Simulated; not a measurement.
# Ag2DyIn, a composed functional: a self-consistent calculation at fixed positions

Program: an electronic-structure code (development build), plane waves with its own PAW datasets. The cell is a known structure type with other elements put in, then strained and with its atoms displaced. It was generated, and needn't be a real material.

## Input

Lengths are in Å, energies in eV and positions fractional. Keys for the starting density, mixing and convergence are left out.

```yaml
crystal:
  lattice:
    - [-0.007121, 3.457521, 3.471937]
    - [3.432087, 0.002784, 3.462033]
    - [3.44314, 3.45867, -0.008269]
  atoms:
    - { symbol: Ag, position: [0.251997, 0.247944, 0.237952] }
    - { symbol: Ag, position: [0.744565, 0.744103, 0.732265] }
    - { symbol: Dy, position: [0.494369, 0.523452, 0.503297] }
    - { symbol: In, position: [0.995876, 0.969543, 0.00603] }
kpoints:
  mp_grid: { grid: [5, 5, 5], shift: [0.5, 0.5, 0.5] }
magnetization:
  spin_polarized: false
scf:
  occupations: { method: fermi_dirac }
  lower_state_search: "off"
hamiltonian:
  pseudopotentials: { kind: paw }
  xc: { exchange: { rpbe: 0.64, rpw86: 0.36 }, correlation: vwn5 }
basis:
  ecutwfc: 420
```

## Result

- Free energy: -31719.2488 eV per cell, -7929.8122 eV per atom (its zero depends on the PAW datasets)
- Energy extrapolated to zero smearing: -31718.9491 eV per cell
- Valence electrons: 71
- k-points at the start of the run: 63
- Spin: not polarised

Electrons near each atom are the smooth valence density's integral over a sphere (radii in Å: Ag 1.40, Dy 1.40, In 1.40). The spheres may overlap, only waves up to 11 Å⁻¹ are summed, and the values aren't ionic charges.

| Atom | Electrons |
|---|---|
| Ag 1 | 18.21 |
| Ag 2 | 18.21 |
| Dy 3 | 18.02 |
| In 4 | 11.57 |

Long-wave Fourier components of the smooth valence density, as its integral over the cell times exp(-iG·r), in electrons:

| h k l | d, Å | Re | Im |
|---|---|---|---|
| 0 0 1 | 3.999 | -6.21 | -0.09 |
| 1 0 0 | 3.997 | -6.36 | -0.30 |
| 1 1 1 | 3.986 | -4.10 | 3.88 |
| 0 1 0 | 3.982 | -6.03 | 3.98 |
| 1 1 0 | 3.471 | -5.63 | -0.72 |
| 1 0 1 | 3.457 | -5.20 | -2.80 |
| 0 1 1 | 3.441 | -5.45 | -4.32 |
| 1 0 -1 | 2.450 | 38.1 | -0.77 |
| 2 1 1 | 2.450 | 37.8 | 3.17 |
| 0 1 -1 | 2.449 | 37.9 | -1.43 |
| 1 1 2 | 2.440 | 37.3 | 3.90 |
| 1 2 1 | 2.437 | 36.9 | 2.49 |
| 1 -1 0 | 2.437 | 37.8 | 0.65 |
| 2 1 0 | 2.094 | -3.26 | 1.97 |

A later search on this cell and these settings reached a state 13 meV per atom lower, so the state above isn't the ground state.
